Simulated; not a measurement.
# SnMn3N, PBE +U: a self-consistent calculation at fixed positions

Program: an electronic-structure code (development build), plane waves with its own PAW datasets. The cell matches entry 1009050 of the Crystallography Open Database, at 1.032 times its volume per atom.

## Input

Lengths are in Å, energies in eV and positions fractional. Keys for the starting density, mixing and convergence are left out.

```yaml
crystal:
  lattice:
    - [4.103581, 0.0, 0.0]
    - [0.0, 4.103581, 0.0]
    - [0.0, 0.0, 4.103581]
  atoms:
    - { symbol: Sn, position: [0.0, 0.0, 0.0] }
    - { symbol: Mn, position: [0.0, 0.5, 0.5], spin: 4.5, spin_axis: [0.4605, -0.43096, -0.77603] }
    - { symbol: Mn, position: [0.5, 0.0, 0.5], spin: 4.5, spin_axis: [-0.22936, 0.97216, -0.04795] }
    - { symbol: Mn, position: [0.5, 0.5, 0.0], spin: 4.5, spin_axis: [-0.02223, -0.99596, -0.08698] }
    - { symbol: "N", position: [0.5, 0.5, 0.5] }
kpoints:
  mp_grid: { grid: [5, 5, 5], shift: [0.0, 0.0, 0.0] }
magnetization:
  noncollinear: true
  spin_orbit: false
scf:
  occupations: { method: fermi_dirac }
hamiltonian:
  pseudopotentials: { kind: paw }
  xc: pbe
  hubbard:
    projectors: all-electron-ortho-atomic
    sites: [{ species: Mn, l: d, u_eff: 3.53 }]
basis:
  ecutwfc: 420
```

## Result

- Free energy: -18100.0102 eV per cell, -3620.0020 eV per atom (its zero depends on the PAW datasets)
- Energy extrapolated to zero smearing: -18099.9766 eV per cell
- Valence electrons: 64
- k-points at the start of the run: 63
- Spin: spinor wavefunctions
- Total spin moment of the cell: about (0.0, 0.0, 0.0) μB

Electrons near each atom are the smooth valence density's integral over a sphere (radii in Å: Sn 1.40, Mn 1.40, N 1.02). The spheres may overlap, only waves up to 11 Å⁻¹ are summed, and the values aren't ionic charges. The spin moments are the program's own, under a smooth weight round each atom that overlaps its neighbours', so an atom can show some of a neighbour's spin and they needn't add up to the total.

| Atom | Electrons | Spin moment (x, y, z), μB |
|---|---|---|
| Sn 1 | 12.53 | 0.00, 0.00, 0.00 |
| Mn 2 | 14.51 | 2.14, -0.33, -3.04 |
| Mn 3 | 14.51 | -1.04, 3.38, 1.18 |
| Mn 4 | 14.51 | -1.09, -3.05, 1.85 |
| N 5 | 5.06 | 0.00, 0.00, 0.00 |

Eigenvalues of the Hubbard occupation matrices (spin and orbital together):

- Mn 2 3d: 0.09 0.10 0.10 0.18 0.24 0.90 0.97 0.98 0.98 0.98
- Mn 3 3d: 0.09 0.10 0.10 0.18 0.24 0.90 0.97 0.98 0.98 0.98
- Mn 4 3d: 0.09 0.10 0.10 0.18 0.24 0.90 0.97 0.98 0.98 0.98

Long-wave Fourier components of the smooth valence density, as its integral over the cell times exp(-iG·r), in electrons:

| h k l | d, Å | Re | Im |
|---|---|---|---|
| 0 0 1 | 4.104 | -5.90 | 0.00 |
| 0 1 0 | 4.104 | -5.90 | 0.00 |
| 1 0 0 | 4.104 | -5.90 | 0.00 |
| 0 1 1 | 2.902 | 1.13 | 0.00 |
| 0 1 -1 | 2.902 | 1.13 | 0.00 |
| 1 0 1 | 2.902 | 1.13 | 0.00 |
| 1 0 -1 | 2.902 | 1.13 | 0.00 |
| 1 1 0 | 2.902 | 1.13 | 0.00 |
| 1 -1 0 | 2.902 | 1.13 | 0.00 |
| 1 1 1 | 2.369 | 30.0 | 0.00 |
| 1 1 -1 | 2.369 | 30.0 | 0.00 |
| 1 -1 1 | 2.369 | 30.0 | 0.00 |
| 1 -1 -1 | 2.369 | 30.0 | 0.00 |
| 0 0 2 | 2.052 | 30.7 | 0.00 |

This state isn't known to be the ground state.
